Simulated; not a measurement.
# Ir2Tl2Si2, a composed functional: a self-consistent calculation at fixed positions

Program: an electronic-structure code (development build), plane waves with its own PAW datasets. The cell is a known structure type with other elements put in, at an estimated volume. It was generated, and needn't be a real material.

## Input

Lengths are in Å, energies in eV and positions fractional. Keys for the starting density, mixing and convergence are left out.

```yaml
crystal:
  lattice:
    - [4.182419, 0.0, 0.0]
    - [0.0, 4.182419, 0.0]
    - [0.0, 0.0, 6.864275]
  atoms:
    - { symbol: Ir, position: [0.75, 0.25, 0.0] }
    - { symbol: Ir, position: [0.25, 0.75, 0.0] }
    - { symbol: Tl, position: [0.25, 0.25, 0.676] }
    - { symbol: Tl, position: [0.75, 0.75, 0.324] }
    - { symbol: Si, position: [0.25, 0.25, 0.173] }
    - { symbol: Si, position: [0.75, 0.75, 0.827] }
kpoints:
  mp_grid: { grid: [4, 4, 3], shift: [0.0, 0.0, 0.5] }
magnetization:
  spin_polarized: false
scf:
  occupations: { method: gaussian, width: 0.0144 }
  lower_state_search: "off"
hamiltonian:
  pseudopotentials: { kind: paw }
  xc: { exchange: { pbe: 0.23, rpbe: 0.77 }, correlation: pbe }
basis:
  ecutwfc: 420
```

## Result

- Free energy: -48079.2198 eV per cell, -8013.2033 eV per atom (its zero depends on the PAW datasets)
- Energy extrapolated to zero smearing: -48079.2189 eV per cell
- Valence electrons: 68
- k-points at the start of the run: 12
- Spin: not polarised

Electrons near each atom are the smooth valence density's integral over a sphere (radii in Å: Ir 1.40, Tl 1.40, Si 1.40). The spheres may overlap, only waves up to 11 Å⁻¹ are summed, and the values aren't ionic charges.

| Atom | Electrons |
|---|---|
| Ir 1 | 16.24 |
| Ir 2 | 16.24 |
| Tl 3 | 11.30 |
| Tl 4 | 11.30 |
| Si 5 | 3.80 |
| Si 6 | 3.80 |

Long-wave Fourier components of the smooth valence density, as its integral over the cell times exp(-iG·r), in electrons:

| h k l | d, Å | Re | Im |
|---|---|---|---|
| 0 0 1 | 6.864 | 23.2 | 0.00 |
| 0 1 1 | 3.572 | 11.7 | 0.00 |
| 0 1 -1 | 3.572 | -11.7 | 0.00 |
| 1 0 1 | 3.572 | 11.7 | 0.00 |
| 1 0 -1 | 3.572 | -11.7 | 0.00 |
| 0 0 2 | 3.432 | 11.4 | 0.00 |
| 1 1 0 | 2.957 | 4.01 | 0.00 |
| 1 -1 0 | 2.957 | -4.01 | 0.00 |
| 1 1 1 | 2.716 | 22.8 | 0.00 |
| 1 1 -1 | 2.716 | 22.8 | 0.00 |
| 1 -1 1 | 2.716 | -22.8 | 0.00 |
| 1 -1 -1 | 2.716 | -22.8 | 0.00 |
| 0 1 2 | 2.653 | -10.8 | 0.00 |
| 0 1 -2 | 2.653 | 10.8 | 0.00 |

This state isn't known to be the ground state.
